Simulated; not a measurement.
# Pt2Pb4H2Sr2CuO2Cl2, a composed functional +U: a self-consistent calculation at fixed positions

Program: an electronic-structure code (development build), plane waves with its own PAW datasets. The cell is a stack of two films. It was generated, and needn't be a real material.

## Input

Lengths are in Å, energies in eV and positions fractional. Keys for the starting density, mixing and convergence are left out.

```yaml
crystal:
  lattice:
    - [3.916642, -0.074779, -0.068263]
    - [-0.900727, -3.611959, 0.028163]
    - [-0.348883, -0.061576, 20.195472]
  atoms:
    - { symbol: Pt, position: [0.530476, 0.338669, 0.027793] }
    - { symbol: Pt, position: [0.882828, 0.998922, 0.302576] }
    - { symbol: Pb, position: [0.196988, 0.686774, 0.092749] }
    - { symbol: Pb, position: [0.552509, 0.34539, 0.365914] }
    - { symbol: Pb, position: [0.234176, 0.687284, 0.245188] }
    - { symbol: Pb, position: [0.520079, 0.334447, 0.517832] }
    - { symbol: H, position: [0.202217, 0.677135, 0.167876] }
    - { symbol: H, position: [0.541258, 0.319711, 0.440724] }
    - { symbol: Sr, position: [0.172002, 0.528194, 0.857612] }
    - { symbol: Sr, position: [0.191932, 0.567453, 0.675193] }
    - { symbol: Cu, position: [0.70412, 0.058442, 0.765625] }
    - { symbol: O, position: [0.703142, 0.542871, 0.767183] }
    - { symbol: O, position: [0.185543, 0.044274, 0.76884] }
    - { symbol: Cl, position: [0.707949, 0.046703, 0.612761] }
    - { symbol: Cl, position: [0.673848, 0.051415, 0.922259] }
kpoints:
  mp_grid: { grid: [5, 5, 1], shift: [0.0, 0.5, 0.0] }
magnetization:
  spin_polarized: true
scf:
  occupations: { method: fermi_dirac, width: 0.137 }
hamiltonian:
  pseudopotentials: { kind: paw }
  xc: { exchange: { pbe: 0.18, rpbe: 0.82 }, correlation: pbesol }
  hubbard:
    projectors: all-electron-ortho-atomic
    sites: [{ species: Cu, l: d, u_eff: 3.26 }]
basis:
  ecutwfc: 420
```

## Result

- Free energy: -89927.3282 eV per cell, -5995.1552 eV per atom (its zero depends on the PAW datasets)
- Energy extrapolated to zero smearing: -89927.1995 eV per cell
- Valence electrons: 159
- k-points at the start of the run: 13
- Spin: collinear, with every site's spin moment under 0.01 μB

Electrons near each atom are the smooth valence density's integral over a sphere (radii in Å: Pt 1.40, Pb 1.40, H 0.66, Sr 1.40, Cu 1.40, O 0.95, Cl 1.28). The spheres may overlap, only waves up to 11 Å⁻¹ are summed, and the values aren't ionic charges.

| Atom | Electrons |
|---|---|
| Pt 1 | 17.01 |
| Pt 2 | 17.43 |
| Pb 3 | 12.43 |
| Pb 4 | 12.52 |
| Pb 5 | 12.58 |
| Pb 6 | 12.34 |
| H 7 | 0.96 |
| H 8 | 0.97 |
| Sr 9 | 8.14 |
| Sr 10 | 8.14 |
| Cu 11 | 19.59 |
| O 12 | 5.71 |
| O 13 | 5.67 |
| Cl 14 | 6.47 |
| Cl 15 | 6.34 |

Eigenvalues of the Hubbard occupation matrices (spin up; spin down):

- Cu 11 3d: 0.84 0.95 0.99 0.99 1.00; 0.84 0.95 0.99 0.99 1.00

Long-wave Fourier components of the smooth valence density, as its integral over the cell times exp(-iG·r), in electrons:

| h k l | d, Å | Re | Im |
|---|---|---|---|
| 0 0 1 | 20.186 | 6.14 | 3.48 |
| 0 0 2 | 10.093 | -26.1 | 8.55 |
| 0 0 3 | 6.729 | 17.1 | -17.4 |
| 0 0 4 | 5.046 | 27.3 | -40.6 |
| 0 0 5 | 4.037 | -7.67 | 6.32 |
| 1 0 0 | 3.817 | -19.9 | 10.1 |
| 1 0 -1 | 3.773 | 16.5 | -4.96 |
| 1 0 1 | 3.729 | -12.9 | -16.1 |
| 0 1 0 | 3.628 | 1.13 | -14.2 |
| 1 0 -2 | 3.609 | -8.98 | -5.66 |
| 0 1 1 | 3.576 | 5.89 | 16.7 |
| 0 1 -1 | 3.567 | -15.7 | 0.19 |
| 1 0 2 | 3.533 | -42.8 | -5.74 |
| 0 1 2 | 3.422 | -12.4 | -8.33 |

This state isn't known to be the ground state.
